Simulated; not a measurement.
# Mg8Yb3, r2SCAN: a self-consistent calculation at fixed positions

Program: an electronic-structure code (development build), plane waves with its own PAW datasets. The cell is a crystal's, with a point defect. It was generated, and needn't be a real material.

## Input

Lengths are in Å, energies in eV and positions fractional. Keys for the starting density, mixing and convergence are left out.

```yaml
crystal:
  lattice:
    - [6.167052, 0.011509, -0.013227]
    - [-3.073559, 5.376629, -0.025706]
    - [-0.02143, -0.060466, 9.988634]
  atoms:
    - { symbol: Mg, position: [0.845378, 0.663776, 0.258843] }
    - { symbol: Mg, position: [0.170153, 0.835389, 0.754818] }
    - { symbol: Mg, position: [0.346467, 0.180907, 0.247641] }
    - { symbol: Mg, position: [0.172092, 0.34403, 0.744998] }
    - { symbol: Mg, position: [0.843838, 0.154074, 0.24727] }
    - { symbol: Mg, position: [0.64759, 0.817512, 0.74863] }
    - { symbol: Yb, position: [0.351055, 0.680581, 0.066183] }
    - { symbol: Yb, position: [0.348957, 0.709069, 0.438985] }
    - { symbol: Yb, position: [0.656589, 0.343623, 0.933707] }
    - { symbol: Mg, position: [0.99959, 0.997733, 0.999253] }
    - { symbol: Mg, position: [0.011295, 0.024618, 0.491517] }
kpoints:
  mp_grid: { grid: [4, 4, 2], shift: [0.5, 0.5, 0.5] }
magnetization:
  spin_polarized: false
scf:
  occupations: { method: cold, width: 0.0124 }
  lower_state_search: standard
hamiltonian:
  pseudopotentials: { kind: paw }
  xc: r2scan
basis:
  ecutwfc: 500
```

## Result

- Free energy: -56828.0631 eV per cell, -5166.1876 eV per atom (its zero depends on the PAW datasets)
- Energy extrapolated to zero smearing: -56828.0629 eV per cell
- Valence electrons: 152
- k-points at the start of the run: 16
- Spin: not polarised

Electrons near each atom are the smooth valence density's integral over a sphere (radii in Å: Mg 1.40, Yb 1.40). The spheres may overlap, only waves up to 11 Å⁻¹ are summed, and the values aren't ionic charges.

| Atom | Electrons |
|---|---|
| Mg 1 | 8.86 |
| Mg 2 | 8.86 |
| Mg 3 | 8.87 |
| Mg 4 | 8.85 |
| Mg 5 | 8.89 |
| Mg 6 | 8.86 |
| Yb 7 | 21.94 |
| Yb 8 | 21.92 |
| Yb 9 | 21.93 |
| Mg 10 | 8.88 |
| Mg 11 | 8.86 |

Long-wave Fourier components of the smooth valence density, as its integral over the cell times exp(-iG·r), in electrons:

| h k l | d, Å | Re | Im |
|---|---|---|---|
| 0 0 1 | 9.988 | 20.4 | -9.04 |
| 0 1 0 | 5.382 | -0.97 | 21.0 |
| 1 0 0 | 5.359 | -10.7 | -17.9 |
| 1 -1 0 | 5.343 | -5.10 | 16.1 |
| 0 0 2 | 4.994 | 7.98 | 15.3 |
| 0 1 -1 | 4.762 | -18.5 | -14.9 |
| 1 0 -1 | 4.742 | -6.00 | 13.2 |
| 1 -1 1 | 4.715 | 1.43 | -11.7 |
| 0 1 1 | 4.714 | -6.36 | -15.9 |
| 1 -1 -1 | 4.707 | -10.2 | -20.1 |
| 1 0 1 | 4.704 | -14.7 | 18.2 |
| 0 1 -2 | 3.683 | -15.9 | 16.3 |
| 1 0 -2 | 3.671 | -1.05 | -4.43 |
| 1 -1 2 | 3.652 | 4.80 | 3.48 |

This state isn't known to be the ground state.
